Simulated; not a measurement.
# SeO, PBE: a self-consistent calculation at fixed positions

Program: an electronic-structure code (development build), plane waves with its own PAW datasets. The cell is a known structure type with other elements put in, then strained and with its atoms displaced. It was generated, and needn't be a real material.

## Input

Lengths are in Å, energies in eV and positions fractional. Keys for the starting density, mixing and convergence are left out.

```yaml
crystal:
  lattice:
    - [-0.059593, 2.478385, 2.500241]
    - [2.512376, -0.057926, 2.498574]
    - [2.467369, 2.431711, -0.012919]
  atoms:
    - { symbol: Se, position: [0.508048, 0.45095, 0.604954] }
    - { symbol: O, position: [0.043648, 0.069064, 0.943022] }
kpoints:
  mp_grid: { grid: [6, 6, 6], shift: [0.0, 0.0, 0.0] }
magnetization:
  spin_polarized: false
scf:
  occupations: { method: methfessel_paxton, width: 0.0204 }
  lower_state_search: "off"
hamiltonian:
  pseudopotentials: { kind: paw }
  xc: pbe
basis:
  ecutwfc: 420
```

## Result

- Free energy: -6032.8757 eV per cell, -3016.4378 eV per atom (its zero depends on the PAW datasets)
- Energy extrapolated to zero smearing: -6032.8757 eV per cell
- Valence electrons: 22
- k-points at the start of the run: 112
- Spin: not polarised

Electrons near each atom are the smooth valence density's integral over a sphere (radii in Å: Se 1.40, O 0.95). The spheres may overlap, only waves up to 11 Å⁻¹ are summed, and the values aren't ionic charges.

| Atom | Electrons |
|---|---|
| Se 1 | 14.59 |
| O 2 | 5.38 |

Long-wave Fourier components of the smooth valence density, as its integral over the cell times exp(-iG·r), in electrons:

| h k l | d, Å | Re | Im |
|---|---|---|---|
| 1 0 0 | 2.931 | -6.45 | -0.63 |
| 0 1 0 | 2.929 | -6.17 | -4.99 |
| 0 0 1 | 2.859 | -4.25 | 7.77 |
| 1 1 1 | 2.840 | -5.60 | 2.62 |
| 0 1 1 | 2.518 | 12.6 | -3.52 |
| 1 1 0 | 2.506 | 12.1 | -0.07 |
| 1 0 1 | 2.482 | 10.9 | -5.81 |
| 1 -1 0 | 1.806 | 9.05 | -2.06 |
| 1 0 -1 | 1.782 | 7.62 | 2.50 |
| 1 2 1 | 1.771 | 8.58 | -2.37 |
| 0 1 -1 | 1.768 | 5.56 | 3.93 |
| 2 1 1 | 1.759 | 8.22 | -4.46 |
| 1 1 2 | 1.732 | 5.56 | -5.81 |
| 1 -1 -1 | 1.535 | -3.78 | -2.08 |

This state isn't known to be the ground state.
